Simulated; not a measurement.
# Cs2Au2Cl6, PBE: a self-consistent calculation at fixed positions

Program: an electronic-structure code (development build), plane waves with its own PAW datasets. The cell is strained, with displaced atoms. It was generated, and needn't be a real material.

## Input

Lengths are in Å, energies in eV and positions fractional. Keys for the starting density, mixing and convergence are left out.

```yaml
crystal:
  lattice:
    - [-0.076377, 5.354237, 5.194129]
    - [5.345718, -0.035059, 5.152812]
    - [5.329841, 5.297043, -0.019183]
  atoms:
    - { symbol: Cs, position: [0.244089, 0.258151, 0.26475] }
    - { symbol: Cs, position: [0.750664, 0.757432, 0.74858] }
    - { symbol: Au, position: [0.983688, 0.017292, 0.989151] }
    - { symbol: Au, position: [0.499671, 0.497665, 0.504089] }
    - { symbol: Cl, position: [0.747952, 0.258984, 0.231981] }
    - { symbol: Cl, position: [0.235798, 0.758331, 0.767462] }
    - { symbol: Cl, position: [0.261131, 0.745585, 0.227101] }
    - { symbol: Cl, position: [0.763318, 0.24414, 0.766407] }
    - { symbol: Cl, position: [0.249985, 0.243356, 0.749729] }
    - { symbol: Cl, position: [0.739496, 0.771053, 0.255873] }
kpoints:
  mp_grid: { grid: [3, 3, 3], shift: [0.0, 0.0, 0.5] }
magnetization:
  spin_polarized: false
scf:
  occupations: { method: fermi_dirac }
  lower_state_search: "off"
hamiltonian:
  pseudopotentials: { kind: paw }
  xc: pbe
basis:
  ecutwfc: 420
```

## Result

- Free energy: -44126.7283 eV per cell, -4412.6728 eV per atom (its zero depends on the PAW datasets)
- Energy extrapolated to zero smearing: -44126.6806 eV per cell
- Valence electrons: 98
- k-points at the start of the run: 14
- Spin: not polarised

Electrons near each atom are the smooth valence density's integral over a sphere (radii in Å: Cs 1.40, Au 1.40, Cl 1.28). The spheres may overlap, only waves up to 11 Å⁻¹ are summed, and the values aren't ionic charges.

| Atom | Electrons |
|---|---|
| Cs 1 | 6.68 |
| Cs 2 | 6.68 |
| Au 3 | 17.68 |
| Au 4 | 17.52 |
| Cl 5 | 6.15 |
| Cl 6 | 6.15 |
| Cl 7 | 6.13 |
| Cl 8 | 6.21 |
| Cl 9 | 6.17 |
| Cl 10 | 6.17 |

Long-wave Fourier components of the smooth valence density, as the integral over the cell of the density times exp(-iG·r), in electrons:

| h k l | d, Å | Re | Im |
|---|---|---|---|
| 1 0 0 | 6.185 | 0.28 | 1.63 |
| 0 1 0 | 6.120 | 0.90 | -2.04 |
| 0 0 1 | 6.099 | 1.83 | 1.58 |
| 1 1 1 | 6.069 | 3.58 | 1.05 |
| 0 1 1 | 5.375 | 31.1 | 0.77 |
| 1 0 1 | 5.343 | 31.0 | 4.06 |
| 1 1 0 | 5.183 | 30.9 | 0.16 |
| 1 -1 0 | 3.822 | 26.8 | 4.04 |
| 1 1 2 | 3.757 | 27.0 | -0.10 |
| 1 0 -1 | 3.752 | 26.8 | -0.42 |
| 2 1 1 | 3.728 | 26.6 | 2.96 |
| 0 1 -1 | 3.712 | 26.4 | -2.25 |
| 1 2 1 | 3.710 | 26.6 | -0.35 |
| 1 -1 -1 | 3.255 | -3.75 | 1.44 |

This state isn't known to be the ground state.
